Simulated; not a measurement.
# Br8AsGa2, r2SCAN with spin-orbit coupling: a self-consistent calculation at fixed positions

Program: an electronic-structure code (development build), plane waves with its own PAW datasets. The cell is a known structure type with other elements put in, at an estimated volume. It was generated, and needn't be a real material.

## Input

Lengths are in Å, energies in eV and positions fractional. Keys for the starting density, mixing and convergence are left out.

```yaml
crystal:
  lattice:
    - [6.465698, 4.121308, 0.0]
    - [6.465698, -4.121308, 0.0]
    - [0.573921, 0.0, -7.341451]
  atoms:
    - { symbol: Br, position: [0.32913, 0.90189, 0.84934] }
    - { symbol: Br, position: [0.09811, 0.67087, 0.15066] }
    - { symbol: Br, position: [0.67087, 0.09811, 0.15066] }
    - { symbol: Br, position: [0.90189, 0.32913, 0.84934] }
    - { symbol: Br, position: [0.38762, 0.38762, 0.7043] }
    - { symbol: Br, position: [0.61238, 0.61238, 0.2957] }
    - { symbol: As, position: [0.0, 0.0, 0.0] }
    - { symbol: Br, position: [0.166, 0.166, 0.3671] }
    - { symbol: Br, position: [0.834, 0.834, 0.6329] }
    - { symbol: Ga, position: [0.21083, 0.21083, 0.6681] }
    - { symbol: Ga, position: [0.78917, 0.78917, 0.3319] }
kpoints:
  mp_grid: { grid: [3, 3, 3], shift: [0.5, 0.5, 0.5] }
magnetization:
  noncollinear: true
  spin_orbit: true
scf:
  occupations: { method: fermi_dirac }
hamiltonian:
  pseudopotentials: { kind: paw_fr }
  xc: r2scan
basis:
  ecutwfc: 500
```

## Result

- Free energy: -34759.8569 eV per cell, -3159.9870 eV per atom (its zero depends on the PAW datasets)
- Energy extrapolated to zero smearing: -34759.7933 eV per cell
- Valence electrons: 97
- k-points at the start of the run: 10
- Spin: spinor wavefunctions, with every site's spin moment under 0.01 μB

Electrons near each atom are the smooth valence density's integral over a sphere (radii in Å: Br 1.40, As 1.40, Ga 1.40). The spheres may overlap, only waves up to 11 Å⁻¹ are summed, and the values aren't ionic charges.

| Atom | Electrons |
|---|---|
| Br 1 | 6.11 |
| Br 2 | 6.11 |
| Br 3 | 6.11 |
| Br 4 | 6.11 |
| Br 5 | 6.07 |
| Br 6 | 6.07 |
| As 7 | 13.86 |
| Br 8 | 6.07 |
| Br 9 | 6.07 |
| Ga 10 | 12.04 |
| Ga 11 | 12.04 |

Long-wave Fourier components of the smooth valence density, as its integral over the cell times exp(-iG·r), in electrons:

| h k l | d, Å | Re | Im |
|---|---|---|---|
| 0 0 1 | 7.341 | 4.39 | 0.00 |
| 0 1 0 | 6.944 | 20.3 | 0.00 |
| 1 0 0 | 6.944 | 20.3 | 0.00 |
| 1 1 0 | 6.446 | -8.22 | 0.00 |
| 0 1 1 | 5.154 | 31.7 | 0.00 |
| 1 0 1 | 5.154 | 31.7 | 0.00 |
| 1 1 1 | 5.043 | 35.2 | 0.00 |
| 0 1 -1 | 4.942 | -10.0 | 0.00 |
| 1 0 -1 | 4.942 | -10.0 | 0.00 |
| 1 1 -1 | 4.667 | 16.8 | 0.00 |
| 1 -1 0 | 4.121 | 34.2 | 0.00 |
| 1 2 0 | 3.811 | -7.83 | 0.00 |
| 2 1 0 | 3.811 | -7.83 | 0.00 |
| 0 0 2 | 3.671 | -11.1 | 0.00 |

A later search on this cell and these settings reached a state 19 meV per atom lower, so the state above isn't the ground state.
